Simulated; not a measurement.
# ZnRb2Se2O6, r2SCAN: a self-consistent calculation at fixed positions

Program: an electronic-structure code (development build), plane waves with its own PAW datasets. The cell is a known structure type with other elements put in, at an estimated volume. It was generated, and needn't be a real material.

## Input

Lengths are in Å, energies in eV and positions fractional. Keys for the starting density, mixing and convergence are left out.

```yaml
crystal:
  lattice:
    - [5.736615, 0.0, 0.0]
    - [-2.868308, 4.968059, 0.0]
    - [-2.868308, 1.65602, 6.540567]
  atoms:
    - { symbol: Zn, position: [0.0, 0.0, 0.0] }
    - { symbol: Rb, position: [0.8038, 0.1962, 0.4113] }
    - { symbol: Rb, position: [0.1962, 0.8038, 0.5887] }
    - { symbol: Se, position: [0.62695, 0.37305, 0.88075] }
    - { symbol: Se, position: [0.37305, 0.62695, 0.11925] }
    - { symbol: O, position: [0.74441, 0.25559, 0.77203] }
    - { symbol: O, position: [0.74441, 0.71679, 0.77203] }
    - { symbol: O, position: [0.28321, 0.25559, 0.77203] }
    - { symbol: O, position: [0.25559, 0.74441, 0.22797] }
    - { symbol: O, position: [0.71679, 0.74441, 0.22797] }
    - { symbol: O, position: [0.25559, 0.28321, 0.22797] }
kpoints:
  mp_grid: { grid: [4, 4, 3], shift: [0.0, 0.0, 0.0] }
magnetization:
  spin_polarized: false
scf:
  occupations: { method: fermi_dirac }
  lower_state_search: "off"
hamiltonian:
  pseudopotentials: { kind: paw }
  xc: r2scan
basis:
  ecutwfc: 500
```

## Result

- Free energy: -24248.9674 eV per cell, -2204.4516 eV per atom (its zero depends on the PAW datasets)
- Energy extrapolated to zero smearing: -24248.9674 eV per cell
- Valence electrons: 98
- k-points at the start of the run: 17
- Spin: not polarised

Electrons near each atom are the smooth valence density's integral over a sphere (radii in Å: Zn 1.40, Rb 1.40, Se 1.40, O 0.95). The spheres may overlap, only waves up to 11 Å⁻¹ are summed, and the values aren't ionic charges.

| Atom | Electrons |
|---|---|
| Zn 1 | 10.76 |
| Rb 2 | 7.47 |
| Rb 3 | 7.47 |
| Se 4 | 17.01 |
| Se 5 | 17.01 |
| O 6 | 5.77 |
| O 7 | 5.77 |
| O 8 | 5.77 |
| O 9 | 5.77 |
| O 10 | 5.77 |
| O 11 | 5.77 |

Long-wave Fourier components of the smooth valence density, as its integral over the cell times exp(-iG·r), in electrons:

| h k l | d, Å | Re | Im |
|---|---|---|---|
| 0 0 1 | 6.541 | 24.0 | 0.00 |
| 1 0 0 | 4.816 | -7.18 | 0.00 |
| 0 1 0 | 4.816 | -7.18 | 0.00 |
| 1 -1 -1 | 4.816 | -7.20 | 0.00 |
| 1 0 -1 | 4.432 | 10.1 | 0.00 |
| 0 1 1 | 4.432 | 10.1 | 0.00 |
| 1 -1 0 | 4.432 | 10.1 | 0.00 |
| 0 1 -1 | 3.491 | -22.1 | 0.00 |
| 1 0 1 | 3.491 | -22.1 | 0.00 |
| 1 -1 -2 | 3.491 | -22.1 | 0.00 |
| 0 0 2 | 3.270 | -12.7 | 0.00 |
| 0 1 2 | 3.079 | 36.0 | 0.00 |
| 1 0 -2 | 3.079 | 36.0 | 0.00 |
| 1 -1 1 | 3.079 | 36.0 | 0.00 |

This state isn't known to be the ground state.
